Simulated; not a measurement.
# AsBa2O6Nd, PBE: a self-consistent calculation at fixed positions

Program: an electronic-structure code (development build), plane waves with its own PAW datasets. The cell is a known structure type with other elements put in, then strained and with its atoms displaced. It was generated, and needn't be a real material.

## Input

Lengths are in Å, energies in eV and positions fractional. Keys for the starting density, mixing and convergence are left out.

```yaml
crystal:
  lattice:
    - [0.006223, 4.531204, 4.465394]
    - [4.392134, 0.134011, 4.337606]
    - [4.249315, 4.260597, 0.27683]
  atoms:
    - { symbol: As, position: [0.031088, 0.013689, 0.983885] }
    - { symbol: Ba, position: [0.268384, 0.219524, 0.267818] }
    - { symbol: Ba, position: [0.740362, 0.719983, 0.785978] }
    - { symbol: O, position: [0.762146, 0.248139, 0.241663] }
    - { symbol: O, position: [0.239076, 0.768443, 0.251758] }
    - { symbol: O, position: [0.271981, 0.742397, 0.737912] }
    - { symbol: O, position: [0.778267, 0.235097, 0.795673] }
    - { symbol: O, position: [0.2166, 0.234477, 0.759054] }
    - { symbol: O, position: [0.759976, 0.752315, 0.243294] }
    - { symbol: Nd, position: [0.498649, 0.514576, 0.495539] }
kpoints:
  mp_grid: { grid: [4, 4, 4], shift: [0.5, 0.0, 0.0] }
magnetization:
  spin_polarized: false
scf:
  occupations: { method: fermi_dirac }
  lower_state_search: "off"
hamiltonian:
  pseudopotentials: { kind: paw }
  xc: pbe
basis:
  ecutwfc: 420
```

## Result

- Free energy: -27497.9136 eV per cell, -2749.7914 eV per atom (its zero depends on the PAW datasets)
- Energy extrapolated to zero smearing: -27497.7398 eV per cell
- Valence electrons: 85
- k-points at the start of the run: 32
- Spin: not polarised

Electrons near each atom are the smooth valence density's integral over a sphere (radii in Å: As 1.40, Ba 1.40, O 0.95, Nd 1.40). The spheres may overlap, only waves up to 11 Å⁻¹ are summed, and the values aren't ionic charges.

| Atom | Electrons |
|---|---|
| As 1 | 14.79 |
| Ba 2 | 7.35 |
| Ba 3 | 7.36 |
| O 4 | 5.60 |
| O 5 | 5.63 |
| O 6 | 5.65 |
| O 7 | 5.62 |
| O 8 | 5.76 |
| O 9 | 5.59 |
| Nd 10 | 11.97 |

Long-wave Fourier components of the smooth valence density, as its integral over the cell times exp(-iG·r), in electrons:

| h k l | d, Å | Re | Im |
|---|---|---|---|
| 1 1 1 | 5.126 | 5.70 | -1.81 |
| 1 0 0 | 5.114 | 3.36 | -2.28 |
| 0 1 0 | 4.915 | 3.85 | -0.08 |
| 0 0 1 | 4.701 | 4.86 | 0.52 |
| 0 1 1 | 4.314 | 20.4 | -2.97 |
| 1 0 1 | 4.313 | 21.1 | 3.79 |
| 1 1 0 | 4.247 | 20.3 | -8.54 |
| 2 1 1 | 3.180 | 15.7 | -4.65 |
| 1 -1 0 | 3.103 | 14.9 | -0.04 |
| 1 2 1 | 3.084 | 14.2 | -5.86 |
| 1 1 2 | 2.999 | 14.9 | 1.42 |
| 1 0 -1 | 2.972 | 13.7 | -0.39 |
| 0 1 -1 | 2.892 | 13.2 | -2.17 |
| 2 0 1 | 2.684 | 2.16 | -1.96 |

This state isn't known to be the ground state.
